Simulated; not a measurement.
# AuHo, a composed functional: a self-consistent calculation at fixed positions

Program: an electronic-structure code (development build), plane waves with its own PAW datasets. The cell is a known structure type with other elements put in, at an estimated volume. It was generated, and needn't be a real material.

## Input

Lengths are in Å, energies in eV and positions fractional. Keys for the starting density, mixing and convergence are left out.

```yaml
crystal:
  lattice:
    - [3.54597365, 0.0, 0.0]
    - [0.0, 3.54597365, 0.0]
    - [0.0, 0.0, 3.54597365]
  atoms:
    - { symbol: Au, position: [0.0, 0.0, 0.0] }
    - { symbol: Ho, position: [0.5, 0.5, 0.5] }
kpoints:
  mp_grid: { grid: [5, 5, 5], shift: [0.5, 0.5, 0.5] }
magnetization:
  spin_polarized: false
scf:
  occupations: { method: cold, width: 0.0191 }
hamiltonian:
  pseudopotentials: { kind: paw }
  xc: { exchange: r2scan, correlation: pbe }
basis:
  ecutwfc: 500
```

## Result

- Free energy: -24489.1577 eV per cell, -12244.5789 eV per atom (its zero depends on the PAW datasets)
- Energy extrapolated to zero smearing: -24489.1572 eV per cell
- Valence electrons: 40
- k-points at the start of the run: 63 (the crystal's symmetry wasn't imposed)
- Spin: not polarised

Electrons near each atom are the smooth valence density's integral over a sphere (radii in Å: Au 1.40, Ho 1.40). The spheres may overlap, only waves up to 11 Å⁻¹ are summed, and the values aren't ionic charges.

| Atom | Electrons |
|---|---|
| Au 1 | 17.96 |
| Ho 2 | 18.94 |

Long-wave Fourier components of the smooth valence density, as its integral over the cell times exp(-iG·r), in electrons:

| h k l | d, Å | Re | Im |
|---|---|---|---|
| 0 0 1 | 3.546 | -1.60 | 0.00 |
| 0 1 0 | 3.546 | -1.60 | 0.00 |
| 1 0 0 | 3.546 | -1.60 | 0.00 |
| 0 1 1 | 2.507 | 21.6 | 0.00 |
| 0 1 -1 | 2.507 | 21.6 | 0.00 |
| 1 0 1 | 2.507 | 21.6 | 0.00 |
| 1 0 -1 | 2.507 | 21.6 | 0.00 |
| 1 1 0 | 2.507 | 21.6 | 0.00 |
| 1 -1 0 | 2.507 | 21.6 | 0.00 |
| 1 1 1 | 2.047 | -2.50 | 0.00 |
| 1 1 -1 | 2.047 | -2.50 | 0.00 |
| 1 -1 1 | 2.047 | -2.50 | 0.00 |
| 1 -1 -1 | 2.047 | -2.50 | 0.00 |
| 0 0 2 | 1.773 | 13.6 | 0.00 |

This state isn't known to be the ground state.
